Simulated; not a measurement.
# Si2C4Ti6, PBE: a self-consistent calculation at fixed positions

Program: an electronic-structure code (development build), plane waves with its own PAW datasets. The cell is strained, with displaced atoms. It was generated, and needn't be a real material.

## Input

Lengths are in Å, energies in eV and positions fractional. Keys for the starting density, mixing and convergence are left out.

```yaml
crystal:
  lattice:
    - [1.496235, 2.598558, -0.001665]
    - [-1.471637, 2.584356, 0.011345]
    - [-0.074845, 0.032153, 17.504846]
  atoms:
    - { symbol: Si, position: [0.960603, 0.000165, 0.263575] }
    - { symbol: Si, position: [0.93177, 0.027072, 0.745574] }
    - { symbol: C, position: [0.35758, 0.259254, 0.573543] }
    - { symbol: C, position: [0.702353, 0.760619, 0.07009] }
    - { symbol: C, position: [0.32338, 0.345088, 0.927798] }
    - { symbol: C, position: [0.623198, 0.733108, 0.435653] }
    - { symbol: Ti, position: [0.335946, 0.344245, 0.148434] }
    - { symbol: Ti, position: [0.706654, 0.662665, 0.636499] }
    - { symbol: Ti, position: [0.352761, 0.307514, 0.358936] }
    - { symbol: Ti, position: [0.62866, 0.686855, 0.862618] }
    - { symbol: Ti, position: [0.007371, 0.001706, 0.003611] }
    - { symbol: Ti, position: [0.052555, 0.991062, 0.502153] }
kpoints:
  mp_grid: { grid: [7, 7, 1], shift: [0.0, 0.0, 0.5] }
magnetization:
  spin_polarized: false
scf:
  occupations: { method: fermi_dirac }
  lower_state_search: "off"
hamiltonian:
  pseudopotentials: { kind: paw }
  xc: pbe
basis:
  ecutwfc: 420
```

## Result

- Free energy: -17279.8353 eV per cell, -1439.9863 eV per atom (its zero depends on the PAW datasets)
- Energy extrapolated to zero smearing: -17279.7496 eV per cell
- Valence electrons: 96
- k-points at the start of the run: 25
- Spin: not polarised

Electrons near each atom are the smooth valence density's integral over a sphere (radii in Å: Si 1.40, C 1.06, Ti 1.40). The spheres may overlap, only waves up to 11 Å⁻¹ are summed, and the values aren't ionic charges.

| Atom | Electrons |
|---|---|
| Si 1 | 3.76 |
| Si 2 | 3.52 |
| C 3 | 4.16 |
| C 4 | 4.05 |
| C 5 | 4.03 |
| C 6 | 4.04 |
| Ti 7 | 11.31 |
| Ti 8 | 11.81 |
| Ti 9 | 11.66 |
| Ti 10 | 11.55 |
| Ti 11 | 11.88 |
| Ti 12 | 12.01 |

Long-wave Fourier components of the smooth valence density, as the integral over the cell of the density times exp(-iG·r), in electrons:

| h k l | d, Å | Re | Im |
|---|---|---|---|
| 0 0 1 | 17.504 | -0.97 | -0.57 |
| 0 0 2 | 8.752 | 16.3 | -0.39 |
| 0 0 3 | 5.835 | 0.06 | 2.55 |
| 0 0 4 | 4.376 | -13.6 | -0.47 |
| 0 0 5 | 3.501 | 0.79 | 0.20 |
| 0 0 6 | 2.917 | 20.0 | -1.94 |
| 1 1 0 | 2.591 | -5.01 | 0.01 |
| 1 0 0 | 2.586 | -3.79 | -1.77 |
| 1 1 1 | 2.565 | 16.4 | 1.79 |
| 0 1 0 | 2.565 | 1.22 | 0.57 |
| 1 1 -1 | 2.562 | -12.9 | 2.34 |
| 1 0 -1 | 2.560 | 13.8 | 0.24 |
| 1 0 1 | 2.556 | -13.5 | 1.68 |
| 0 1 1 | 2.541 | -14.7 | 0.37 |

This state isn't known to be the ground state.
